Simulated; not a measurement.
# NaScSe2, HSE06: a self-consistent calculation at fixed positions

Program: an electronic-structure code (development build), plane waves with its own PAW datasets. The cell matches entry 7062019 of the Crystallography Open Database, at 1.038 times its volume per atom.

## Input

Lengths are in Å, energies in eV and positions fractional. Keys for the starting density, mixing and convergence are left out.

```yaml
crystal:
  lattice:
    - [1.984377, 3.437042, 0.0]
    - [-1.984377, 3.437042, 0.0]
    - [0.0, -2.291358, 6.990126]
  atoms:
    - { symbol: Na, position: [0.0, 0.0, 0.0] }
    - { symbol: Sc, position: [0.5, 0.5, 0.5] }
    - { symbol: Se, position: [0.23958, 0.23958, 0.71874] }
    - { symbol: Se, position: [0.76042, 0.76042, 0.28126] }
kpoints:
  mp_grid: { grid: [3, 3, 2], shift: [0, 0, 0] }
magnetization:
  spin_polarized: false
scf:
  occupations: { method: fermi_dirac }
hamiltonian:
  pseudopotentials: { kind: paw }
  xc: hse06
basis:
  ecutwfc: 420
```

## Result

The hybrid ran on the mesh above. Its free energy and density were then corrected to a 5×5×3 mesh, by adding the change that a PBE run showed between the two meshes.

- Free energy: -14570.6234 eV per cell, -3642.6558 eV per atom (its zero depends on the PAW datasets)
- Valence electrons: 52
- k-points at the start of the run: 8
- Spin: not polarised

Electrons near each atom are the smooth valence density's integral over a sphere (radii in Å: Na 1.40, Sc 1.40, Se 1.40). The spheres may overlap, only waves up to 11 Å⁻¹ are summed, and the values aren't ionic charges.

| Atom | Electrons |
|---|---|
| Na 1 | 8.25 |
| Sc 2 | 9.32 |
| Se 3 | 15.13 |
| Se 4 | 15.13 |

Long-wave Fourier components of the smooth valence density, as its integral over the cell times exp(-iG·r), in electrons:

| h k l | d, Å | Re | Im |
|---|---|---|---|
| 0 0 1 | 6.990 | -7.08 | 0.00 |
| 0 0 2 | 3.495 | -8.18 | 0.00 |
| 0 1 0 | 3.392 | 1.71 | 0.00 |
| 1 1 -1 | 3.392 | 1.71 | 0.00 |
| 1 0 0 | 3.392 | 1.71 | 0.00 |
| 0 1 -1 | 3.266 | -9.42 | 0.00 |
| 1 0 -1 | 3.266 | -9.42 | 0.00 |
| 1 1 0 | 3.266 | -9.41 | 0.00 |
| 0 1 1 | 2.874 | 33.0 | 0.00 |
| 1 1 -2 | 2.874 | 33.0 | 0.00 |
| 1 0 1 | 2.874 | 33.0 | 0.00 |
| 0 1 -2 | 2.658 | 7.21 | 0.00 |
| 1 1 1 | 2.658 | 7.21 | 0.00 |
| 1 0 -2 | 2.658 | 7.21 | 0.00 |

This state isn't known to be the ground state.
